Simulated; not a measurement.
# O5AsCoReSr2, r2SCAN: a self-consistent calculation at fixed positions

Program: an electronic-structure code (development build), plane waves with its own PAW datasets. The cell is a crystal's, with a point defect. It was generated, and needn't be a real material.

## Input

Lengths are in Å, energies in eV and positions fractional. Keys for the starting density, mixing and convergence are left out.

```yaml
crystal:
  lattice:
    - [0.013135, 5.748275, -0.047239]
    - [5.898322, 0.013135, 0.028295]
    - [2.935506, 2.914466, -4.201907]
  atoms:
    - { symbol: O, position: [0.227729, 0.300241, 0.990425] }
    - { symbol: O, position: [0.324947, 0.777999, 0.975923] }
    - { symbol: O, position: [0.777136, 0.70555, 0.004262] }
    - { symbol: As, position: [0.679296, 0.196845, 0.009665] }
    - { symbol: Co, position: [0.984166, 0.992816, 0.043004] }
    - { symbol: Re, position: [0.504773, 0.51057, 0.003089] }
    - { symbol: Sr, position: [0.773329, 0.276846, 0.498422] }
    - { symbol: Sr, position: [0.238475, 0.735514, 0.50071] }
    - { symbol: O, position: [0.24361, 0.231688, 0.51989] }
    - { symbol: O, position: [0.734004, 0.773869, 0.518836] }
kpoints:
  mp_grid: { grid: [4, 4, 4], shift: [0.5, 0.5, 0.0] }
magnetization:
  spin_polarized: false
scf:
  occupations: { method: fermi_dirac, width: 0.0715 }
  lower_state_search: "off"
hamiltonian:
  pseudopotentials: { kind: paw }
  xc: r2scan
basis:
  ecutwfc: 500
```

## Result

- Free energy: -30830.2863 eV per cell, -3083.0286 eV per atom (its zero depends on the PAW datasets)
- Energy extrapolated to zero smearing: -30830.2437 eV per cell
- Valence electrons: 97
- k-points at the start of the run: 32
- Spin: not polarised

Electrons near each atom are the smooth valence density's integral over a sphere (radii in Å: O 0.95, As 1.40, Co 1.39, Re 1.40, Sr 1.40). The spheres may overlap, only waves up to 11 Å⁻¹ are summed, and the values aren't ionic charges.

| Atom | Electrons |
|---|---|
| O 1 | 5.65 |
| O 2 | 5.72 |
| O 3 | 5.66 |
| As 4 | 15.09 |
| Co 5 | 16.68 |
| Re 6 | 14.34 |
| Sr 7 | 8.08 |
| Sr 8 | 8.05 |
| O 9 | 5.59 |
| O 10 | 5.67 |

Long-wave Fourier components of the smooth valence density, as its integral over the cell times exp(-iG·r), in electrons:

| h k l | d, Å | Re | Im |
|---|---|---|---|
| 0 1 0 | 4.846 | 4.98 | -5.24 |
| 0 1 1 | 4.802 | 4.20 | -9.02 |
| 1 0 1 | 4.777 | -2.10 | 4.73 |
| 1 0 0 | 4.705 | -1.61 | 8.27 |
| 0 0 1 | 4.192 | 29.0 | -2.50 |
| 1 1 1 | 4.126 | 25.9 | 2.77 |
| 1 -1 0 | 4.107 | 14.7 | 2.20 |
| 1 -1 1 | 2.961 | 13.6 | -1.95 |
| 0 2 1 | 2.949 | 17.1 | -9.95 |
| 1 1 2 | 2.948 | 22.6 | -0.13 |
| 1 1 0 | 2.933 | 21.8 | 4.54 |
| 1 -1 -1 | 2.907 | 13.9 | 2.61 |
| 2 0 1 | 2.874 | 19.2 | -6.03 |
| 0 1 -1 | 2.535 | 6.20 | -0.79 |

This state isn't known to be the ground state.
